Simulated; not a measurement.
# Te3, a composed functional: a self-consistent calculation at fixed positions

Program: an electronic-structure code (development build), plane waves with its own PAW datasets. The cell is strained, with displaced atoms. It was generated, and needn't be a real material.

## Input

Lengths are in Å, energies in eV and positions fractional. Keys for the starting density, mixing and convergence are left out.

```yaml
crystal:
  lattice:
    - [4.351604, -0.028561, -0.016598]
    - [-2.200536, 3.753828, -0.011654]
    - [-0.022078, -0.030647, 5.868717]
  atoms:
    - { symbol: Te, position: [0.264476, 0.003553, 0.328168] }
    - { symbol: Te, position: [0.966068, 0.260724, 0.640426] }
    - { symbol: Te, position: [0.709658, 0.727446, 0.047112] }
kpoints:
  mp_grid: { grid: [5, 5, 3], shift: [0.5, 0.5, 0.0] }
magnetization:
  spin_polarized: false
scf:
  occupations: { method: fermi_dirac, width: 0.0109 }
  lower_state_search: "off"
hamiltonian:
  pseudopotentials: { kind: paw }
  xc: { exchange: { rpw86: 0.56, b88: 0.44 }, correlation: pbesol }
basis:
  ecutwfc: 420
```

## Result

- Free energy: -21083.7342 eV per cell, -7027.9114 eV per atom (its zero depends on the PAW datasets)
- Energy extrapolated to zero smearing: -21083.7341 eV per cell
- Valence electrons: 48
- k-points at the start of the run: 38
- Spin: not polarised

Electrons near each atom are the smooth valence density's integral over a sphere (radii in Å: Te 1.40). The spheres may overlap, only waves up to 11 Å⁻¹ are summed, and the values aren't ionic charges.

| Atom | Electrons |
|---|---|
| Te 1 | 14.09 |
| Te 2 | 14.05 |
| Te 3 | 14.10 |

Long-wave Fourier components of the smooth valence density, as its integral over the cell times exp(-iG·r), in electrons:

| h k l | d, Å | Re | Im |
|---|---|---|---|
| 0 0 1 | 5.868 | -2.03 | -5.35 |
| 1 -1 0 | 3.783 | 7.18 | 0.90 |
| 1 0 0 | 3.740 | 6.99 | 2.07 |
| 0 1 0 | 3.739 | 8.67 | -0.32 |
| 1 -1 -1 | 3.181 | 27.0 | 3.97 |
| 1 -1 1 | 3.178 | -4.19 | -4.74 |
| 1 0 -1 | 3.171 | -0.63 | 3.47 |
| 0 1 -1 | 3.169 | -15.7 | 24.4 |
| 0 1 1 | 3.138 | 4.61 | 6.77 |
| 1 0 1 | 3.137 | -15.3 | 21.1 |
| 0 0 2 | 2.934 | 0.77 | -6.56 |
| 1 0 -2 | 2.322 | -13.9 | 16.0 |
| 0 1 -2 | 2.320 | -1.82 | 0.37 |
| 1 -1 -2 | 2.320 | -6.77 | 5.76 |

This state isn't known to be the ground state.
